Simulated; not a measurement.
# Tl3Sm3Mg3, PBE: a self-consistent calculation at fixed positions

Program: an electronic-structure code (development build), plane waves with its own PAW datasets. The cell is strained, with displaced atoms. It was generated, and needn't be a real material.

## Input

Lengths are in Å, energies in eV and positions fractional. Keys for the starting density, mixing and convergence are left out.

```yaml
crystal:
  lattice:
    - [3.818702, 6.887866, -0.09838]
    - [-3.870167, 6.917579, -0.055664]
    - [-0.026177, -0.054503, 4.675615]
  atoms:
    - { symbol: Tl, position: [0.337715, 0.326335, 0.526446] }
    - { symbol: Tl, position: [0.685749, 0.662052, 0.505517] }
    - { symbol: Tl, position: [0.970831, 0.008702, 0.999932] }
    - { symbol: Sm, position: [0.567293, 0.459227, 0.974617] }
    - { symbol: Sm, position: [0.416075, 0.990314, 0.996134] }
    - { symbol: Sm, position: [0.020168, 0.527027, 0.003189] }
    - { symbol: Mg, position: [0.255815, 0.721592, 0.508682] }
    - { symbol: Mg, position: [0.756497, 0.994933, 0.510151] }
    - { symbol: Mg, position: [0.026942, 0.245608, 0.48126] }
kpoints:
  mp_grid: { grid: [3, 3, 4], shift: [0.5, 0.5, 0.0] }
magnetization:
  spin_polarized: false
scf:
  occupations: { method: fermi_dirac }
  lower_state_search: "off"
hamiltonian:
  pseudopotentials: { kind: paw }
  xc: pbe
basis:
  ecutwfc: 420
```

## Result

- Free energy: -64826.0723 eV per cell, -7202.8969 eV per atom (its zero depends on the PAW datasets)
- Energy extrapolated to zero smearing: -64824.8095 eV per cell
- Valence electrons: 117
- k-points at the start of the run: 19
- Spin: not polarised

Electrons near each atom are the smooth valence density's integral over a sphere (radii in Å: Tl 1.40, Sm 1.40, Mg 1.40). The spheres may overlap, only waves up to 11 Å⁻¹ are summed, and the values aren't ionic charges.

| Atom | Electrons |
|---|---|
| Tl 1 | 11.50 |
| Tl 2 | 11.48 |
| Tl 3 | 11.38 |
| Sm 4 | 13.67 |
| Sm 5 | 13.64 |
| Sm 6 | 13.69 |
| Mg 7 | 8.90 |
| Mg 8 | 8.88 |
| Mg 9 | 8.94 |

Long-wave Fourier components of the smooth valence density, as its integral over the cell times exp(-iG·r), in electrons:

| h k l | d, Å | Re | Im |
|---|---|---|---|
| 1 1 0 | 6.901 | -4.46 | -2.65 |
| 0 1 0 | 6.739 | -5.35 | -1.21 |
| 1 0 0 | 6.694 | -1.06 | -1.73 |
| 0 0 1 | 4.675 | 0.93 | 3.96 |
| 1 2 0 | 3.962 | 6.46 | 4.68 |
| 2 1 0 | 3.934 | 2.47 | 5.79 |
| 1 1 -1 | 3.912 | 4.80 | -6.27 |
| 1 0 -1 | 3.871 | 0.46 | 3.62 |
| 1 -1 0 | 3.844 | 8.45 | 5.48 |
| 0 1 -1 | 3.843 | 0.49 | 0.94 |
| 0 1 1 | 3.839 | 0.68 | -2.26 |
| 1 1 1 | 3.830 | 0.70 | -3.56 |
| 1 0 1 | 3.796 | 0.65 | -3.88 |
| 2 2 0 | 3.451 | 14.8 | 7.24 |

This state isn't known to be the ground state.
